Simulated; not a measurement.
# Se8Au8, PBE: a self-consistent calculation at fixed positions

Program: an electronic-structure code (development build), plane waves with its own PAW datasets. The cell is a slab in vacuum. It was generated, and needn't be a real material.

## Input

Lengths are in Å, energies in eV and positions fractional. Keys for the starting density, mixing and convergence are left out.

```yaml
crystal:
  lattice:
    - [8.308017, 0.0, 0.0]
    - [0.042341, 3.574019, 0.0]
    - [0.0, 0.0, 25.21160223]
  atoms:
    - { symbol: Se, position: [0.341364, 0.253977, 0.31089585] }
    - { symbol: Se, position: [0.502022, 0.708592, 0.53396651] }
    - { symbol: Se, position: [0.812433, 0.219964, 0.46463604] }
    - { symbol: Se, position: [0.984757, 0.692251, 0.68910415] }
    - { symbol: Se, position: [0.763593, 0.22116, 0.33467768] }
    - { symbol: Se, position: [0.941335, 0.717029, 0.56006217] }
    - { symbol: Se, position: [0.38565, 0.22584, 0.43704014] }
    - { symbol: Se, position: [0.563164, 0.663565, 0.65717423] }
    - { symbol: Au, position: [0.05242, 0.25267, 0.32451718] }
    - { symbol: Au, position: [0.211619, 0.701305, 0.54597791] }
    - { symbol: Au, position: [0.106392, 0.224395, 0.45247695] }
    - { symbol: Au, position: [0.276963, 0.672261, 0.67424861] }
    - { symbol: Au, position: [0.800561, 0.721015, 0.40109577] }
    - { symbol: Au, position: [0.957576, 0.198727, 0.62401269] }
    - { symbol: Au, position: [0.360505, 0.728542, 0.3697048] }
    - { symbol: Au, position: [0.538039, 0.193004, 0.59354846] }
kpoints:
  mp_grid: { grid: [2, 5, 1], shift: [0.5, 0.0, 0.0] }
magnetization:
  spin_polarized: false
scf:
  occupations: { method: fermi_dirac }
hamiltonian:
  pseudopotentials: { kind: paw }
  xc: pbe
basis:
  ecutwfc: 420
```

## Result

- Free energy: -148946.4292 eV per cell, -9309.1518 eV per atom (its zero depends on the PAW datasets)
- Energy extrapolated to zero smearing: -148946.4219 eV per cell
- Valence electrons: 280
- k-points at the start of the run: 5
- Spin: not polarised

Electrons near each atom are the smooth valence density's integral over a sphere (radii in Å: Se 1.40, Au 1.40). The spheres may overlap, only waves up to 11 Å⁻¹ are summed, and the values aren't ionic charges.

| Atom | Electrons |
|---|---|
| Se 1 | 15.40 |
| Se 2 | 15.38 |
| Se 3 | 15.26 |
| Se 4 | 15.18 |
| Se 5 | 15.16 |
| Se 6 | 15.41 |
| Se 7 | 15.25 |
| Se 8 | 15.27 |
| Au 9 | 17.88 |
| Au 10 | 18.02 |
| Au 11 | 17.94 |
| Au 12 | 17.86 |
| Au 13 | 18.10 |
| Au 14 | 18.13 |
| Au 15 | 18.21 |
| Au 16 | 18.23 |

Long-wave Fourier components of the smooth valence density, as the integral over the cell of the density times exp(-iG·r), in electrons:

| h k l | d, Å | Re | Im |
|---|---|---|---|
| 0 0 1 | 25.212 | -200 | -2.12 |
| 0 0 2 | 12.606 | 35.4 | 0.48 |
| 0 0 3 | 8.404 | 68.4 | 3.69 |
| 1 0 0 | 8.307 | 13.7 | -20.1 |
| 1 0 1 | 7.890 | -8.55 | 10.9 |
| 1 0 -1 | 7.890 | -5.74 | 9.22 |
| 1 0 2 | 6.937 | -3.10 | 9.05 |
| 1 0 -2 | 6.937 | -3.47 | 3.15 |
| 0 0 4 | 6.303 | -53.2 | -5.67 |
| 1 0 3 | 5.908 | 5.38 | -13.3 |
| 1 0 -3 | 5.908 | 0.64 | 2.54 |
| 0 0 5 | 5.042 | -11.9 | 3.08 |
| 1 0 4 | 5.021 | 3.85 | -4.23 |
| 1 0 -4 | 5.021 | 11.5 | -20.9 |

This state isn't known to be the ground state.
